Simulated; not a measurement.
# Sn3Ho3Au5Ga2Li4, PBE: a self-consistent calculation at fixed positions

Program: an electronic-structure code (development build), plane waves with its own PAW datasets. The cell is a stack of two films. It was generated, and needn't be a real material.

## Input

Lengths are in Å, energies in eV and positions fractional. Keys for the starting density, mixing and convergence are left out.

```yaml
crystal:
  lattice:
    - [4.486958, -0.002295, -0.003914]
    - [2.245467, -3.850485, 0.016768]
    - [-0.017088, -0.094395, 19.232109]
  atoms:
    - { symbol: Sn, position: [0.793313, 0.163578, 0.057847] }
    - { symbol: Sn, position: [0.091285, 0.494547, 0.259274] }
    - { symbol: Sn, position: [0.399942, 0.854147, 0.465965] }
    - { symbol: Ho, position: [0.432473, 0.830143, 0.15913] }
    - { symbol: Ho, position: [0.765971, 0.143434, 0.363312] }
    - { symbol: Ho, position: [0.078405, 0.505248, 0.568493] }
    - { symbol: Au, position: [0.097809, 0.498438, 0.103768] }
    - { symbol: Au, position: [0.455807, 0.824769, 0.311872] }
    - { symbol: Au, position: [0.755156, 0.145668, 0.516254] }
    - { symbol: Ga, position: [0.096758, 0.703992, 0.740791] }
    - { symbol: Ga, position: [0.397604, 0.006383, 0.91428] }
    - { symbol: Au, position: [0.739691, 0.353564, 0.698853] }
    - { symbol: Au, position: [0.076303, 0.689889, 0.86799] }
    - { symbol: Li, position: [0.395749, 0.0119, 0.65824] }
    - { symbol: Li, position: [0.724851, 0.361823, 0.828732] }
    - { symbol: Li, position: [0.43954, 0.977758, 0.790848] }
    - { symbol: Li, position: [0.751319, 0.325083, 0.95261] }
kpoints:
  mp_grid: { grid: [5, 5, 1], shift: [0.5, 0.0, 0.5] }
magnetization:
  spin_polarized: false
scf:
  occupations: { method: fermi_dirac }
  lower_state_search: "off"
hamiltonian:
  pseudopotentials: { kind: paw }
  xc: pbe
basis:
  ecutwfc: 420
```

## Result

- Free energy: -126160.8494 eV per cell, -7421.2264 eV per atom (its zero depends on the PAW datasets)
- Energy extrapolated to zero smearing: -126159.7503 eV per cell
- Valence electrons: 238
- k-points at the start of the run: 13
- Spin: not polarised

Electrons near each atom are the smooth valence density's integral over a sphere (radii in Å: Sn 1.40, Ho 1.40, Au 1.40, Ga 1.40, Li 1.40). The spheres may overlap, only waves up to 11 Å⁻¹ are summed, and the values aren't ionic charges.

| Atom | Electrons |
|---|---|
| Sn 1 | 12.45 |
| Sn 2 | 12.42 |
| Sn 3 | 12.42 |
| Ho 4 | 19.11 |
| Ho 5 | 19.13 |
| Ho 6 | 19.10 |
| Au 7 | 18.10 |
| Au 8 | 18.16 |
| Au 9 | 18.13 |
| Ga 10 | 12.16 |
| Ga 11 | 11.95 |
| Au 12 | 17.91 |
| Au 13 | 17.93 |
| Li 14 | 2.90 |
| Li 15 | 3.06 |
| Li 16 | 2.92 |
| Li 17 | 3.23 |

Long-wave Fourier components of the smooth valence density, as its integral over the cell times exp(-iG·r), in electrons:

| h k l | d, Å | Re | Im |
|---|---|---|---|
| 0 0 1 | 19.231 | -13.0 | -13.0 |
| 0 0 2 | 9.616 | -5.21 | -4.25 |
| 0 0 3 | 6.410 | -15.0 | -3.60 |
| 0 0 4 | 4.808 | -16.5 | -20.2 |
| 1 1 0 | 3.878 | 4.44 | 6.78 |
| 1 0 0 | 3.875 | 10.3 | -0.04 |
| 0 1 0 | 3.849 | -0.76 | 10.1 |
| 0 0 5 | 3.846 | -60.3 | 29.5 |
| 1 1 1 | 3.804 | -34.9 | 10.3 |
| 1 0 -1 | 3.803 | 7.35 | -44.6 |
| 1 1 -1 | 3.799 | 7.39 | -11.7 |
| 1 0 1 | 3.794 | -0.16 | 2.30 |
| 0 1 1 | 3.781 | 1.55 | -2.54 |
| 0 1 -1 | 3.767 | -10.7 | 31.7 |

This state isn't known to be the ground state.
